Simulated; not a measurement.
# C2SH6, PBE: a self-consistent calculation at fixed positions

Program: an electronic-structure code (development build), plane waves with its own PAW datasets. The system is an isolated atom, molecule or cluster in a periodic box.

## Input

Lengths are in Å, energies in eV and positions fractional. Keys for the starting density, mixing and convergence are left out.

```yaml
crystal:
  lattice:
    - [10.870965, 0.0, 0.0]
    - [0.0, 10.931242, 0.0]
    - [0.0, 0.0, 11.288382]
  atoms:
    - { symbol: C, position: [0.553844349, 0.57769716, 0.440825995] }
    - { symbol: S, position: [0.574706762, 0.455465769, 0.537819813] }
    - { symbol: C, position: [0.41822129, 0.411579347, 0.570586718] }
    - { symbol: H, position: [0.522201787, 0.543478278, 0.353532103] }
    - { symbol: H, position: [0.488280746, 0.631320044, 0.493689156] }
    - { symbol: H, position: [0.632893159, 0.634917472, 0.438372205] }
    - { symbol: H, position: [0.415589489, 0.365082528, 0.646467897] }
    - { symbol: H, position: [0.383704678, 0.373868586, 0.494212866] }
    - { symbol: H, position: [0.367106841, 0.501705385, 0.570747141] }
kpoints:
  mp_grid: { grid: [1, 1, 1], shift: [0.0, 0.0, 0.0] }
magnetization:
  spin_polarized: false
scf:
  occupations: { method: fermi_dirac }
  lower_state_search: "off"
hamiltonian:
  pseudopotentials: { kind: paw }
  xc: pbe
basis:
  ecutwfc: 420
```

## Result

- Free energy: -1499.7115 eV per cell, -166.6346 eV per atom (its zero depends on the PAW datasets)
- Energy extrapolated to zero smearing: -1499.7115 eV per cell
- Valence electrons: 20
- k-points at the start of the run: 1
- Spin: not polarised

Electrons near each atom are the smooth valence density's integral over a sphere (radii in Å: C 1.06, S 1.32, H 0.66). The spheres may overlap, only waves up to 11 Å⁻¹ are summed, and the values aren't ionic charges.

| Atom | Electrons |
|---|---|
| C 1 | 4.59 |
| S 2 | 5.82 |
| C 3 | 4.65 |
| H 4 | 0.85 |
| H 5 | 0.87 |
| H 6 | 0.90 |
| H 7 | 0.99 |
| H 8 | 0.96 |
| H 9 | 0.83 |

Long-wave Fourier components of the smooth valence density, as its integral over the cell times exp(-iG·r), in electrons:

| h k l | d, Å | Re | Im |
|---|---|---|---|
| 0 0 1 | 11.288 | -17.4 | 1.61 |
| 0 1 0 | 10.931 | -16.6 | -1.56 |
| 1 0 0 | 10.871 | -16.7 | 1.01 |
| 0 1 1 | 7.853 | 17.3 | -0.07 |
| 0 1 -1 | 7.853 | 11.7 | 2.61 |
| 1 0 1 | 7.830 | 16.2 | -2.17 |
| 1 0 -1 | 7.830 | 13.0 | 0.08 |
| 1 1 0 | 7.708 | 11.8 | 0.03 |
| 1 -1 0 | 7.708 | 16.0 | -2.11 |
| 1 1 1 | 6.366 | -14.0 | 0.97 |
| 1 1 -1 | 6.366 | -6.81 | -0.61 |
| 1 -1 1 | 6.366 | -12.7 | 2.90 |
| 1 -1 -1 | 6.366 | -15.0 | 0.87 |
| 0 0 2 | 5.644 | 11.4 | -2.49 |

This state isn't known to be the ground state.
